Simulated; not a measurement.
# P2Ni2Gd, PBE0: a self-consistent calculation at fixed positions

Program: an electronic-structure code (development build), plane waves with its own PAW datasets. The cell is a known structure type with other elements put in, at an estimated volume. It was generated, and needn't be a real material.

## Input

Lengths are in Å, energies in eV and positions fractional. Keys for the starting density, mixing and convergence are left out.

```yaml
crystal:
  lattice:
    - [0.0, 3.932002, 0.0]
    - [3.932002, 0.0, 0.0]
    - [1.966001, 1.966001, -4.727289]
  atoms:
    - { symbol: P, position: [0.3748, 0.3748, 0.2504], spin: 0.0 }
    - { symbol: P, position: [0.6252, 0.6252, 0.7496], spin: 0.0 }
    - { symbol: Ni, position: [0.75, 0.25, 0.5], spin: 2.0 }
    - { symbol: Ni, position: [0.25, 0.75, 0.5], spin: 2.0 }
    - { symbol: Gd, position: [0.0, 0.0, 0.0], spin: 7.0 }
kpoints:
  mp_grid: { grid: [3, 3, 2], shift: [0, 0, 0] }
magnetization:
  spin_polarized: true
scf:
  occupations: { method: methfessel_paxton, width: 0.041 }
  lower_state_search: full
hamiltonian:
  pseudopotentials: { kind: paw }
  xc: pbe0
basis:
  ecutwfc: 420
```

## Result

The hybrid ran on the mesh above. Its free energy and density were then corrected to a 5×5×4 mesh, by adding the change that a PBE run showed between the two meshes.

- Free energy: -22526.9559 eV per cell, -4505.3912 eV per atom (its zero depends on the PAW datasets)
- Valence electrons: 64
- Spin: collinear
- Total spin moment of the cell: about 6.9 μB

Electrons near each atom are the smooth valence density's integral over a sphere (radii in Å: P 1.39, Ni 1.38, Gd 1.40). The spheres may overlap, only waves up to 11 Å⁻¹ are summed, and the values aren't ionic charges. The spin moments are the program's own, from other spheres that don't overlap.

| Atom | Electrons | Spin moment, μB |
|---|---|---|
| P 1 | 4.92 | -0.06 |
| P 2 | 4.92 | -0.06 |
| Ni 3 | 18.15 | -0.15 |
| Ni 4 | 18.15 | -0.15 |
| Gd 5 | 15.71 | 7.05 |

Long-wave Fourier components of the smooth valence density, as its integral over the cell times exp(-iG·r), in electrons:

| h k l | d, Å | Re | Im |
|---|---|---|---|
| 0 0 1 | 4.727 | -18.1 | 0.00 |
| 0 1 0 | 3.631 | 8.52 | 0.00 |
| 0 1 1 | 3.631 | 8.51 | 0.00 |
| 1 0 0 | 3.631 | 8.51 | 0.00 |
| 1 0 1 | 3.631 | 8.52 | 0.00 |
| 1 1 1 | 2.780 | -13.9 | 0.00 |
| 1 -1 0 | 2.780 | -13.9 | 0.00 |
| 0 1 2 | 2.459 | 9.90 | 0.00 |
| 0 1 -1 | 2.459 | 9.91 | 0.00 |
| 1 0 2 | 2.459 | 9.91 | 0.00 |
| 1 0 -1 | 2.459 | 9.92 | 0.00 |
| 1 1 0 | 2.397 | 32.4 | 0.00 |
| 1 1 2 | 2.397 | 32.4 | 0.00 |
| 1 -1 1 | 2.397 | 32.4 | 0.00 |

This state isn't known to be the ground state.
